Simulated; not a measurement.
# Sr4Se4, LDA: a self-consistent calculation at fixed positions

Program: an electronic-structure code (development build), plane waves with its own PAW datasets. The cell is disordered. It was generated, and needn't be a real material.

## Input

Lengths are in Å, energies in eV and positions fractional. Keys for the starting density, mixing and convergence are left out.

```yaml
crystal:
  lattice:
    - [7.385616, -0.40955, 0.823376]
    - [0.08137, 6.059826, -0.0273]
    - [-0.675462, -0.571027, 5.739337]
  atoms:
    - { symbol: Sr, position: [0.46207, 0.19277, 0.865788] }
    - { symbol: Sr, position: [0.856966, 0.682579, 0.873404] }
    - { symbol: Sr, position: [0.209075, 0.827185, 0.471233] }
    - { symbol: Sr, position: [0.746043, 0.380943, 0.340296] }
    - { symbol: Se, position: [0.395324, 0.695888, 0.948459] }
    - { symbol: Se, position: [0.707205, 0.897118, 0.450667] }
    - { symbol: Se, position: [0.993472, 0.155409, 0.804883] }
    - { symbol: Se, position: [0.141233, 0.424789, 0.129378] }
kpoints:
  mp_grid: { grid: [3, 3, 3], shift: [0.5, 0.5, 0.0] }
magnetization:
  spin_polarized: false
scf:
  occupations: { method: fermi_dirac, width: 0.0882 }
  lower_state_search: "off"
hamiltonian:
  pseudopotentials: { kind: paw }
  xc: lda
basis:
  ecutwfc: 420
```

## Result

- Free energy: -35318.3326 eV per cell, -4414.7916 eV per atom (its zero depends on the PAW datasets)
- Energy extrapolated to zero smearing: -35318.2643 eV per cell
- Valence electrons: 104
- k-points at the start of the run: 14
- Spin: not polarised

Electrons near each atom are the smooth valence density's integral over a sphere (radii in Å: Sr 1.40, Se 1.40). The spheres may overlap, only waves up to 11 Å⁻¹ are summed, and the values aren't ionic charges.

| Atom | Electrons |
|---|---|
| Sr 1 | 8.04 |
| Sr 2 | 8.05 |
| Sr 3 | 8.01 |
| Sr 4 | 8.06 |
| Se 5 | 14.99 |
| Se 6 | 14.95 |
| Se 7 | 14.95 |
| Se 8 | 15.04 |

Long-wave Fourier components of the smooth valence density, as the integral over the cell of the density times exp(-iG·r), in electrons:

| h k l | d, Å | Re | Im |
|---|---|---|---|
| 1 0 0 | 7.436 | 7.51 | -0.77 |
| 0 1 0 | 6.022 | -0.57 | 5.29 |
| 0 0 1 | 5.775 | 13.4 | 6.66 |
| 1 -1 0 | 4.780 | -2.25 | 27.9 |
| 1 1 0 | 4.585 | -2.80 | -3.70 |
| 1 0 -1 | 4.572 | 0.10 | -23.7 |
| 1 0 1 | 4.550 | 1.00 | -19.7 |
| 0 1 -1 | 4.404 | -22.6 | -21.0 |
| 0 1 1 | 3.966 | -17.8 | 7.24 |
| 1 -1 1 | 3.836 | 2.40 | 21.7 |
| 1 1 -1 | 3.745 | -8.91 | -16.6 |
| 2 0 0 | 3.718 | -4.60 | -0.30 |
| 1 -1 -1 | 3.546 | -2.36 | 0.01 |
| 1 1 1 | 3.455 | 9.80 | 4.82 |

This state isn't known to be the ground state.
